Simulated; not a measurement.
# O2S2La2Cu2, CAM-B3LYP: a self-consistent calculation at fixed positions

Program: an electronic-structure code (development build), plane waves with its own PAW datasets. The cell is strained, with displaced atoms. It was generated, and needn't be a real material.

## Input

Lengths are in Å, energies in eV and positions fractional. Keys for the starting density, mixing and convergence are left out.

```yaml
crystal:
  lattice:
    - [3.983493, 0.042944, 0.000862]
    - [0.042944, 3.997646, -0.00125]
    - [0.001837, -0.002664, 8.568373]
  atoms:
    - { symbol: O, position: [0.252397, 0.763555, 0.005719] }
    - { symbol: O, position: [0.752236, 0.232304, 0.005285] }
    - { symbol: S, position: [0.250193, 0.259736, 0.666799] }
    - { symbol: S, position: [0.76121, 0.752529, 0.338996] }
    - { symbol: La, position: [0.246674, 0.256582, 0.14886] }
    - { symbol: La, position: [0.751984, 0.747312, 0.848128] }
    - { symbol: Cu, position: [0.228794, 0.747644, 0.501099] }
    - { symbol: Cu, position: [0.763452, 0.240208, 0.50197] }
kpoints:
  mp_grid: { grid: [3, 3, 1], shift: [0, 0, 0] }
magnetization:
  spin_polarized: false
scf:
  occupations: { method: gaussian, width: 0.2849 }
hamiltonian:
  pseudopotentials: { kind: paw }
  xc: cam_b3lyp
basis:
  ecutwfc: 420
```

## Result

The hybrid ran on the mesh above. Its free energy and density were then corrected to a 5×5×2 mesh, by adding the change that a BLYP run showed between the two meshes.

- Free energy: -28781.0765 eV per cell, -3597.6346 eV per atom (its zero depends on the PAW datasets)
- Valence electrons: 84
- k-points at the start of the run: 5
- Spin: not polarised

Electrons near each atom are the smooth valence density's integral over a sphere (radii in Å: O 0.95, S 1.32, La 1.40, Cu 1.40). The spheres may overlap, only waves up to 11 Å⁻¹ are summed, and the values aren't ionic charges.

| Atom | Electrons |
|---|---|
| O 1 | 5.78 |
| O 2 | 5.78 |
| S 3 | 5.49 |
| S 4 | 5.49 |
| La 5 | 8.25 |
| La 6 | 8.18 |
| Cu 7 | 18.59 |
| Cu 8 | 18.58 |

Long-wave Fourier components of the smooth valence density, as the integral over the cell of the density times exp(-iG·r), in electrons:

| h k l | d, Å | Re | Im |
|---|---|---|---|
| 0 0 1 | 8.568 | -19.4 | 0.13 |
| 0 0 2 | 4.284 | 36.0 | -1.34 |
| 0 1 0 | 3.997 | 1.27 | 0.04 |
| 1 0 0 | 3.983 | 4.00 | 0.06 |
| 0 1 -1 | 3.623 | 2.54 | -0.06 |
| 0 1 1 | 3.621 | -2.21 | -0.38 |
| 1 0 1 | 3.612 | -6.03 | -0.50 |
| 1 0 -1 | 3.611 | -0.89 | -0.06 |
| 0 1 -2 | 2.924 | 13.6 | -0.10 |
| 0 1 2 | 2.922 | -10.2 | 0.26 |
| 1 0 2 | 2.918 | -8.59 | 0.20 |
| 1 0 -2 | 2.916 | 14.6 | 0.05 |
| 0 0 3 | 2.856 | -21.9 | -0.57 |
| 1 1 0 | 2.852 | 25.1 | 2.21 |

This state isn't known to be the ground state.
